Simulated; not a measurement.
# P6Sr2, PBE: a self-consistent calculation at fixed positions

Program: an electronic-structure code (development build), plane waves with its own PAW datasets. The cell matches entry 1531295 of the Crystallography Open Database, at 1.018 times its volume per atom.

## Input

Lengths are in Å, energies in eV and positions fractional. Keys for the starting density, mixing and convergence are left out.

```yaml
crystal:
  lattice:
    - [4.627084, 3.665854, 0.0]
    - [4.627084, -3.665854, 0.0]
    - [2.27791, 0.0, -5.251356]
  atoms:
    - { symbol: P, position: [0.0105, 0.0105, 0.6906] }
    - { symbol: P, position: [0.9895, 0.9895, 0.3094] }
    - { symbol: Sr, position: [0.3382, 0.3382, 0.8523] }
    - { symbol: Sr, position: [0.6618, 0.6618, 0.1477] }
    - { symbol: P, position: [0.3964, 0.8844, 0.6795] }
    - { symbol: P, position: [0.1156, 0.6036, 0.3205] }
    - { symbol: P, position: [0.6036, 0.1156, 0.3205] }
    - { symbol: P, position: [0.8844, 0.3964, 0.6795] }
kpoints:
  mp_grid: { grid: [3, 3, 4], shift: [0.0, 0.0, 0.0] }
magnetization:
  spin_polarized: false
scf:
  occupations: { method: fermi_dirac, width: 0.0177 }
  lower_state_search: "off"
hamiltonian:
  pseudopotentials: { kind: paw }
  xc: pbe
total_charge: 1
basis:
  ecutwfc: 420
```

## Result

- Free energy: -11635.5060 eV per cell, -1454.4383 eV per atom (its zero depends on the PAW datasets)
- Energy extrapolated to zero smearing: -11635.5032 eV per cell
- Valence electrons: 49
- k-points at the start of the run: 14
- Spin: not polarised

Electrons near each atom are the smooth valence density's integral over a sphere (radii in Å: P 1.39, Sr 1.40). The spheres may overlap, only waves up to 11 Å⁻¹ are summed, and the values aren't ionic charges.

| Atom | Electrons |
|---|---|
| P 1 | 4.70 |
| P 2 | 4.70 |
| Sr 3 | 8.01 |
| Sr 4 | 8.01 |
| P 5 | 4.57 |
| P 6 | 4.57 |
| P 7 | 4.57 |
| P 8 | 4.57 |

Long-wave Fourier components of the smooth valence density, as its integral over the cell times exp(-iG·r), in electrons:

| h k l | d, Å | Re | Im |
|---|---|---|---|
| 0 1 0 | 5.549 | -0.97 | 0.00 |
| 1 0 0 | 5.549 | -0.97 | 0.00 |
| 0 0 1 | 5.251 | 0.12 | 0.00 |
| 0 1 1 | 4.433 | 2.82 | 0.00 |
| 1 0 1 | 4.433 | 2.82 | 0.00 |
| 1 1 0 | 4.245 | -2.12 | 0.00 |
| 1 1 1 | 4.224 | -2.44 | 0.00 |
| 1 -1 0 | 3.666 | 6.28 | 0.00 |
| 0 1 -1 | 3.398 | -12.0 | 0.00 |
| 1 0 -1 | 3.398 | -12.0 | 0.00 |
| 1 -1 1 | 3.006 | 7.37 | 0.00 |
| 1 -1 -1 | 3.006 | 7.37 | 0.00 |
| 1 2 1 | 2.815 | 4.78 | 0.00 |
| 2 1 1 | 2.815 | 4.78 | 0.00 |

This state isn't known to be the ground state.
